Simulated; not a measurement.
# I5CdCu4Cs2, r2SCAN with spin-orbit coupling: a self-consistent calculation at fixed positions

Program: an electronic-structure code (development build), plane waves with its own PAW datasets. The cell is a crystal's, with a point defect. It was generated, and needn't be a real material.

## Input

Lengths are in Å, energies in eV and positions fractional. Keys for the starting density, mixing and convergence are left out.

```yaml
crystal:
  lattice:
    - [5.252924, 6.519014, -0.019417]
    - [5.10121, -6.397788, 0.07863]
    - [-0.034226, 0.045284, -5.934313]
  atoms:
    - { symbol: I, position: [0.583918, 0.836329, 0.764994] }
    - { symbol: I, position: [0.405113, 0.160249, 0.215488] }
    - { symbol: Cd, position: [0.84825, 0.60603, 0.236483] }
    - { symbol: I, position: [0.144526, 0.394947, 0.770035] }
    - { symbol: I, position: [0.119288, 0.878594, 0.779828] }
    - { symbol: I, position: [0.890217, 0.123604, 0.240734] }
    - { symbol: Cu, position: [0.847126, 0.851907, 0.010587] }
    - { symbol: Cu, position: [0.145154, 0.141139, 0.52277] }
    - { symbol: Cu, position: [0.125755, 0.146332, 0.974511] }
    - { symbol: Cu, position: [0.841131, 0.84039, 0.483317] }
    - { symbol: Cs, position: [0.661199, 0.325772, 0.734032] }
    - { symbol: Cs, position: [0.351413, 0.678398, 0.250275] }
kpoints:
  mp_grid: { grid: [3, 3, 3], shift: [0.5, 0.5, 0.5] }
magnetization:
  noncollinear: true
  spin_orbit: true
scf:
  occupations: { method: fermi_dirac }
hamiltonian:
  pseudopotentials: { kind: paw_fr }
  xc: r2scan
basis:
  ecutwfc: 500
```

## Result

- Free energy: -83709.2214 eV per cell, -6975.7685 eV per atom (its zero depends on the PAW datasets)
- Energy extrapolated to zero smearing: -83709.1708 eV per cell
- Valence electrons: 199
- k-points at the start of the run: 14
- Spin: spinor wavefunctions, with every site's spin moment under 0.01 μB

Electrons near each atom are the smooth valence density's integral over a sphere (radii in Å: I 1.40, Cd 1.40, Cu 1.40, Cs 1.40). The spheres may overlap, only waves up to 11 Å⁻¹ are summed, and the values aren't ionic charges.

| Atom | Electrons |
|---|---|
| I 1 | 15.17 |
| I 2 | 15.13 |
| Cd 3 | 18.82 |
| I 4 | 15.24 |
| I 5 | 15.22 |
| I 6 | 15.23 |
| Cu 7 | 18.58 |
| Cu 8 | 18.45 |
| Cu 9 | 18.84 |
| Cu 10 | 18.43 |
| Cs 11 | 6.68 |
| Cs 12 | 6.69 |

Long-wave Fourier components of the smooth valence density, as its integral over the cell times exp(-iG·r), in electrons:

| h k l | d, Å | Re | Im |
|---|---|---|---|
| 1 0 0 | 8.171 | 53.4 | 4.61 |
| 0 1 0 | 7.985 | 48.3 | 3.44 |
| 1 -1 0 | 6.457 | 67.8 | -0.76 |
| 0 0 1 | 5.934 | 10.8 | -0.98 |
| 1 1 0 | 5.176 | -34.7 | -6.05 |
| 0 1 -1 | 4.806 | 9.51 | -4.59 |
| 1 0 1 | 4.802 | 28.1 | -2.48 |
| 1 0 -1 | 4.800 | -21.8 | -1.14 |
| 0 1 1 | 4.721 | -3.56 | 2.92 |
| 1 -1 1 | 4.403 | -20.2 | 0.39 |
| 1 -1 -1 | 4.336 | 21.1 | 0.69 |
| 2 0 0 | 4.086 | -14.2 | 1.85 |
| 2 -1 0 | 4.008 | 44.3 | 2.67 |
| 0 2 0 | 3.993 | -28.2 | -4.54 |

This state isn't known to be the ground state.
